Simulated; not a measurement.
# Li2Be2B2O6, a composed functional: a self-consistent calculation at fixed positions

Program: an electronic-structure code (development build), plane waves with its own PAW datasets. The cell matches entry 4337785 of the Crystallography Open Database, at 1.028 times its volume per atom.

## Input

Lengths are in Å, energies in eV and positions fractional. Keys for the starting density, mixing and convergence are left out.

```yaml
crystal:
  lattice:
    - [4.668005, 0.0, 0.0]
    - [2.291005, 4.136482, 0.0]
    - [1.836899, 1.505285, 5.452786]
  atoms:
    - { symbol: Li, position: [0.7419, 0.1288, 0.1632] }
    - { symbol: Li, position: [0.2581, 0.8712, 0.8368] }
    - { symbol: Be, position: [0.3572, 0.7275, 0.3424] }
    - { symbol: Be, position: [0.6428, 0.2725, 0.6576] }
    - { symbol: B, position: [0.0705, 0.403, 0.2692] }
    - { symbol: B, position: [0.9295, 0.597, 0.7308] }
    - { symbol: O, position: [0.1246, 0.688, 0.20826] }
    - { symbol: O, position: [0.8754, 0.312, 0.79174] }
    - { symbol: O, position: [0.3294, 0.0983, 0.2598] }
    - { symbol: O, position: [0.6706, 0.9017, 0.7402] }
    - { symbol: O, position: [0.2565, 0.5768, 0.66029] }
    - { symbol: O, position: [0.7435, 0.4232, 0.33971] }
kpoints:
  mp_grid: { grid: [5, 5, 4], shift: [0.0, 0.0, 0.0] }
magnetization:
  spin_polarized: false
scf:
  occupations: { method: cold, width: 0.0372 }
  lower_state_search: "off"
hamiltonian:
  pseudopotentials: { kind: paw }
  xc:
    exchange: { pbe: { weight: 1.0, kappa: 0.585, mu: 0.2693 } }
    correlation: pbe
basis:
  ecutwfc: 420
```

## Result

- Free energy: -4342.9593 eV per cell, -361.9133 eV per atom (its zero depends on the PAW datasets)
- Energy extrapolated to zero smearing: -4342.9593 eV per cell
- Valence electrons: 52
- k-points at the start of the run: 51
- Spin: not polarised

Electrons near each atom are the smooth valence density's integral over a sphere (radii in Å: Li 1.40, Be 1.31, B 1.15, O 0.95). The spheres may overlap, only waves up to 11 Å⁻¹ are summed, and the values aren't ionic charges.

| Atom | Electrons |
|---|---|
| Li 1 | 3.55 |
| Li 2 | 3.55 |
| Be 3 | 4.17 |
| Be 4 | 4.17 |
| B 5 | 5.16 |
| B 6 | 5.16 |
| O 7 | 5.93 |
| O 8 | 5.93 |
| O 9 | 5.95 |
| O 10 | 5.95 |
| O 11 | 5.94 |
| O 12 | 5.94 |

Long-wave Fourier components of the smooth valence density, as its integral over the cell times exp(-iG·r), in electrons:

| h k l | d, Å | Re | Im |
|---|---|---|---|
| 0 0 1 | 5.453 | -3.12 | 0.00 |
| 1 0 0 | 4.032 | 3.60 | 0.00 |
| 0 1 0 | 3.987 | -4.52 | 0.00 |
| 1 1 1 | 3.863 | -1.40 | 0.00 |
| 0 1 1 | 3.725 | 1.37 | 0.00 |
| 1 1 0 | 3.719 | 1.03 | 0.00 |
| 1 0 1 | 3.520 | -3.39 | 0.00 |
| 1 0 -1 | 3.020 | 7.09 | 0.00 |
| 0 1 -1 | 2.875 | 7.92 | 0.00 |
| 1 1 2 | 2.784 | 17.6 | 0.00 |
| 0 0 2 | 2.726 | -23.5 | 0.00 |
| 1 1 -1 | 2.627 | 0.90 | 0.00 |
| 0 1 2 | 2.595 | 4.76 | 0.00 |
| 1 0 2 | 2.446 | -7.58 | 0.00 |

This state isn't known to be the ground state.
